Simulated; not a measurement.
# Rh2SnP2, r2SCAN: a self-consistent calculation at fixed positions

Program: an electronic-structure code (development build), plane waves with its own PAW datasets. The cell is a crystal's, with a point defect. It was generated, and needn't be a real material.

## Input

Lengths are in Å, energies in eV and positions fractional. Keys for the starting density, mixing and convergence are left out.

```yaml
crystal:
  lattice:
    - [3.778417, 0.046135, 0.061483]
    - [0.046135, 3.777245, -0.058628]
    - [0.125669, -0.119833, 7.529176]
  atoms:
    - { symbol: Rh, position: [0.252724, 0.246303, 0.672071] }
    - { symbol: Rh, position: [0.747107, 0.768041, 0.323948] }
    - { symbol: Sn, position: [0.253258, 0.255514, 0.050338] }
    - { symbol: P, position: [0.248869, 0.243272, 0.333162] }
    - { symbol: P, position: [0.750344, 0.744332, 0.664951] }
kpoints:
  mp_grid: { grid: [5, 5, 3], shift: [0.5, 0.5, 0.5] }
magnetization:
  spin_polarized: false
scf:
  occupations: { method: fermi_dirac, width: 0.0285 }
  lower_state_search: "off"
hamiltonian:
  pseudopotentials: { kind: paw }
  xc: r2scan
basis:
  ecutwfc: 500
```

## Result

- Free energy: -20385.2479 eV per cell, -4077.0496 eV per atom (its zero depends on the PAW datasets)
- Energy extrapolated to zero smearing: -20385.2407 eV per cell
- Valence electrons: 58
- k-points at the start of the run: 38
- Spin: not polarised

Electrons near each atom are the smooth valence density's integral over a sphere (radii in Å: Rh 1.40, Sn 1.40, P 1.39). The spheres may overlap, only waves up to 11 Å⁻¹ are summed, and the values aren't ionic charges.

| Atom | Electrons |
|---|---|
| Rh 1 | 16.02 |
| Rh 2 | 16.04 |
| Sn 3 | 12.37 |
| P 4 | 4.82 |
| P 5 | 4.20 |

Long-wave Fourier components of the smooth valence density, as its integral over the cell times exp(-iG·r), in electrons:

| h k l | d, Å | Re | Im |
|---|---|---|---|
| 0 0 1 | 7.523 | -6.77 | -4.10 |
| 1 0 0 | 3.776 | -0.61 | -9.66 |
| 0 1 0 | 3.775 | 1.40 | -9.74 |
| 0 0 2 | 3.762 | -9.38 | -5.94 |
| 1 0 1 | 3.421 | 14.4 | -8.27 |
| 0 1 -1 | 3.418 | -15.3 | -7.27 |
| 0 1 1 | 3.332 | 13.1 | -9.14 |
| 1 0 -1 | 3.330 | -14.2 | -8.23 |
| 1 0 2 | 2.711 | -18.0 | -6.13 |
| 0 1 -2 | 2.708 | 17.0 | -7.15 |
| 1 1 0 | 2.704 | -29.4 | 1.18 |
| 1 -1 0 | 2.637 | 28.5 | 0.87 |
| 0 1 2 | 2.623 | -18.5 | -5.07 |
| 1 0 -2 | 2.621 | 17.7 | -6.12 |

This state isn't known to be the ground state.
